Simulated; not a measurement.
# CH3, PBE: a self-consistent calculation at fixed positions

Program: an electronic-structure code (development build), plane waves with its own PAW datasets. The system is an isolated atom, molecule or cluster in a periodic box.

## Input

Lengths are in Å, energies in eV and positions fractional. Keys for the starting density, mixing and convergence are left out.

```yaml
crystal:
  lattice:
    - [10.123903, 0.0, 0.0]
    - [0.0, 10.07621, 0.0]
    - [0.0, 0.0, 9.227131]
  atoms:
    - { symbol: C, position: [0.479272235, 0.525248789, 0.457681969], spin: 1.0 }
    - { symbol: H, position: [0.491867118, 0.421064356, 0.466138466] }
    - { symbol: H, position: [0.577456385, 0.578935644, 0.463021666] }
    - { symbol: H, position: [0.422543615, 0.569390579, 0.542318031] }
kpoints:
  mp_grid: { grid: [1, 1, 1], shift: [0.0, 0.0, 0.0] }
magnetization:
  spin_polarized: true
scf:
  occupations: { method: fermi_dirac }
hamiltonian:
  pseudopotentials: { kind: paw }
  xc: pbe
basis:
  ecutwfc: 420
```

## Result

- Free energy: -296.9817 eV per cell, -74.2454 eV per atom (its zero depends on the PAW datasets)
- Energy extrapolated to zero smearing: -296.9817 eV per cell
- Valence electrons: 7
- k-points at the start of the run: 1
- Spin: collinear
- Total spin moment of the cell: about 1.0 μB

Electrons near each atom are the smooth valence density's integral over a sphere (radii in Å: C 1.06, H 0.66). The spheres may overlap, only waves up to 11 Å⁻¹ are summed, and the values aren't ionic charges. The spin moments are the program's own, from other spheres that don't overlap.

| Atom | Electrons | Spin moment, μB |
|---|---|---|
| C 1 | 4.19 | 0.17 |
| H 2 | 0.90 | 0.00 |
| H 3 | 0.82 | 0.00 |
| H 4 | 0.90 | 0.00 |

Long-wave Fourier components of the smooth valence density, as its integral over the cell times exp(-iG·r), in electrons:

| h k l | d, Å | Re | Im |
|---|---|---|---|
| 1 0 0 | 10.124 | -6.43 | -0.57 |
| 0 1 0 | 10.076 | -6.34 | 1.02 |
| 0 0 1 | 9.227 | -6.39 | -1.22 |
| 1 1 0 | 7.142 | 5.87 | -0.34 |
| 1 -1 0 | 7.142 | 5.80 | 1.42 |
| 1 0 1 | 6.820 | 5.93 | 1.66 |
| 1 0 -1 | 6.820 | 5.83 | -0.63 |
| 0 1 1 | 6.805 | 5.87 | 0.19 |
| 0 1 -1 | 6.805 | 5.70 | -2.04 |
| 1 1 1 | 5.648 | -5.48 | -0.67 |
| 1 1 -1 | 5.648 | -5.25 | 1.30 |
| 1 -1 1 | 5.648 | -5.26 | -2.40 |
| 1 -1 -1 | 5.648 | -5.34 | -0.17 |
| 2 0 0 | 5.062 | 5.00 | 0.95 |

This state isn't known to be the ground state.
